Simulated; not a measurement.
# Ba2O6TbSb, a composed functional: a self-consistent calculation at fixed positions

Program: an electronic-structure code (development build), plane waves with its own PAW datasets. The cell matches entry 1535918 of the Crystallography Open Database, at 1.023 times its volume per atom.

## Input

Lengths are in Å, energies in eV and positions fractional. Keys for the starting density, mixing and convergence are left out.

```yaml
crystal:
  lattice:
    - [0.0, 4.257968, 4.257968]
    - [4.257968, 0.0, 4.257968]
    - [4.257968, 4.257968, 0.0]
  atoms:
    - { symbol: Ba, position: [0.25, 0.25, 0.25] }
    - { symbol: Ba, position: [0.75, 0.75, 0.75] }
    - { symbol: O, position: [0.765, 0.235, 0.235] }
    - { symbol: O, position: [0.235, 0.765, 0.235] }
    - { symbol: O, position: [0.235, 0.765, 0.765] }
    - { symbol: O, position: [0.765, 0.235, 0.765] }
    - { symbol: O, position: [0.235, 0.235, 0.765] }
    - { symbol: O, position: [0.765, 0.765, 0.235] }
    - { symbol: Tb, position: [0.5, 0.5, 0.5] }
    - { symbol: Sb, position: [0.0, 0.0, 0.0] }
kpoints:
  mp_grid: { grid: [4, 4, 4], shift: [0.0, 0.0, 0.0] }
magnetization:
  spin_polarized: false
scf:
  occupations: { method: fermi_dirac }
  lower_state_search: "off"
hamiltonian:
  pseudopotentials: { kind: paw }
  xc: { exchange: { b88: 0.51, pbe: 0.49 }, correlation: pbesol }
basis:
  ecutwfc: 420
```

## Result

- Free energy: -31842.9838 eV per cell, -3184.2984 eV per atom (its zero depends on the PAW datasets)
- Energy extrapolated to zero smearing: -31842.5482 eV per cell
- Valence electrons: 90
- k-points at the start of the run: 8
- Spin: not polarised

Electrons near each atom are the smooth valence density's integral over a sphere (radii in Å: Ba 1.40, O 0.95, Tb 1.40, Sb 1.40). The spheres may overlap, only waves up to 11 Å⁻¹ are summed, and the values aren't ionic charges.

| Atom | Electrons |
|---|---|
| Ba 1 | 7.35 |
| Ba 2 | 7.35 |
| O 3 | 5.70 |
| O 4 | 5.70 |
| O 5 | 5.70 |
| O 6 | 5.70 |
| O 7 | 5.70 |
| O 8 | 5.70 |
| Tb 9 | 17.05 |
| Sb 10 | 13.89 |

Long-wave Fourier components of the smooth valence density, as its integral over the cell times exp(-iG·r), in electrons:

| h k l | d, Å | Re | Im |
|---|---|---|---|
| 0 0 1 | 4.917 | -0.46 | 0.00 |
| 0 1 0 | 4.917 | -0.46 | 0.00 |
| 1 0 0 | 4.917 | -0.46 | 0.00 |
| 1 1 1 | 4.917 | -0.46 | 0.00 |
| 0 1 1 | 4.258 | 24.9 | 0.00 |
| 1 0 1 | 4.258 | 24.9 | 0.00 |
| 1 1 0 | 4.258 | 24.9 | 0.00 |
| 0 1 -1 | 3.011 | 18.4 | 0.00 |
| 1 0 -1 | 3.011 | 18.4 | 0.00 |
| 1 1 2 | 3.011 | 18.4 | 0.00 |
| 1 2 1 | 3.011 | 18.4 | 0.00 |
| 1 -1 0 | 3.011 | 18.4 | 0.00 |
| 2 1 1 | 3.011 | 18.4 | 0.00 |
| 0 1 2 | 2.568 | -3.27 | 0.00 |

This state isn't known to be the ground state.
